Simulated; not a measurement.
# H4Ti2Fe2, PBE: a self-consistent calculation at fixed positions

Program: an electronic-structure code (development build), plane waves with its own PAW datasets. The cell matches entry 1525207 of the Crystallography Open Database, at 1.004 times its volume per atom.

## Input

Lengths are in Å, energies in eV and positions fractional. Keys for the starting density, mixing and convergence are left out.

```yaml
crystal:
  lattice:
    - [4.713436, 0.0, 0.0]
    - [-0.577156, 4.666872, 0.0]
    - [0.0, 0.0, 2.838273]
  atoms:
    - { symbol: H, position: [0.0, 0.0, 0.0] }
    - { symbol: Ti, position: [0.274, 0.231, 0.5] }
    - { symbol: Ti, position: [0.726, 0.769, 0.5] }
    - { symbol: H, position: [0.5, 0.0, 0.0] }
    - { symbol: H, position: [0.0, 0.5, 0.5] }
    - { symbol: H, position: [0.5, 0.5, 0.0] }
    - { symbol: Fe, position: [0.2, 0.736, 0.0] }
    - { symbol: Fe, position: [0.8, 0.264, 0.0] }
kpoints:
  mp_grid: { grid: [4, 4, 6], shift: [0.0, 0.0, 0.5] }
magnetization:
  spin_polarized: false
scf:
  occupations: { method: fermi_dirac }
  lower_state_search: "off"
hamiltonian:
  pseudopotentials: { kind: paw }
  xc: pbe
basis:
  ecutwfc: 420
```

## Result

- Free energy: -14025.7912 eV per cell, -1753.2239 eV per atom (its zero depends on the PAW datasets)
- Energy extrapolated to zero smearing: -14025.6957 eV per cell
- Valence electrons: 60
- k-points at the start of the run: 30
- Spin: not polarised

Electrons near each atom are the smooth valence density's integral over a sphere (radii in Å: H 0.66, Ti 1.40, Fe 1.40). The spheres may overlap, only waves up to 11 Å⁻¹ are summed, and the values aren't ionic charges.

| Atom | Electrons |
|---|---|
| H 1 | 0.77 |
| Ti 2 | 11.13 |
| Ti 3 | 11.13 |
| H 4 | 0.71 |
| H 5 | 0.70 |
| H 6 | 0.69 |
| Fe 7 | 16.13 |
| Fe 8 | 16.13 |

Long-wave Fourier components of the smooth valence density, as its integral over the cell times exp(-iG·r), in electrons:

| h k l | d, Å | Re | Im |
|---|---|---|---|
| 1 0 0 | 4.678 | 5.69 | 0.00 |
| 0 1 0 | 4.667 | -0.14 | 0.00 |
| 1 -1 0 | 3.527 | -8.52 | 0.00 |
| 1 1 0 | 3.118 | 6.58 | 0.00 |
| 0 0 1 | 2.838 | 9.51 | 0.00 |
| 1 0 1 | 2.426 | 6.89 | 0.00 |
| 1 0 -1 | 2.426 | 6.89 | 0.00 |
| 0 1 1 | 2.425 | -2.12 | 0.00 |
| 0 1 -1 | 2.425 | -2.12 | 0.00 |
| 2 0 0 | 2.339 | -24.7 | 0.00 |
| 0 2 0 | 2.333 | -28.1 | 0.00 |
| 1 -1 1 | 2.211 | -27.4 | 0.00 |
| 1 -1 -1 | 2.211 | -27.4 | 0.00 |
| 2 -1 0 | 2.202 | -13.8 | 0.00 |

This state isn't known to be the ground state.
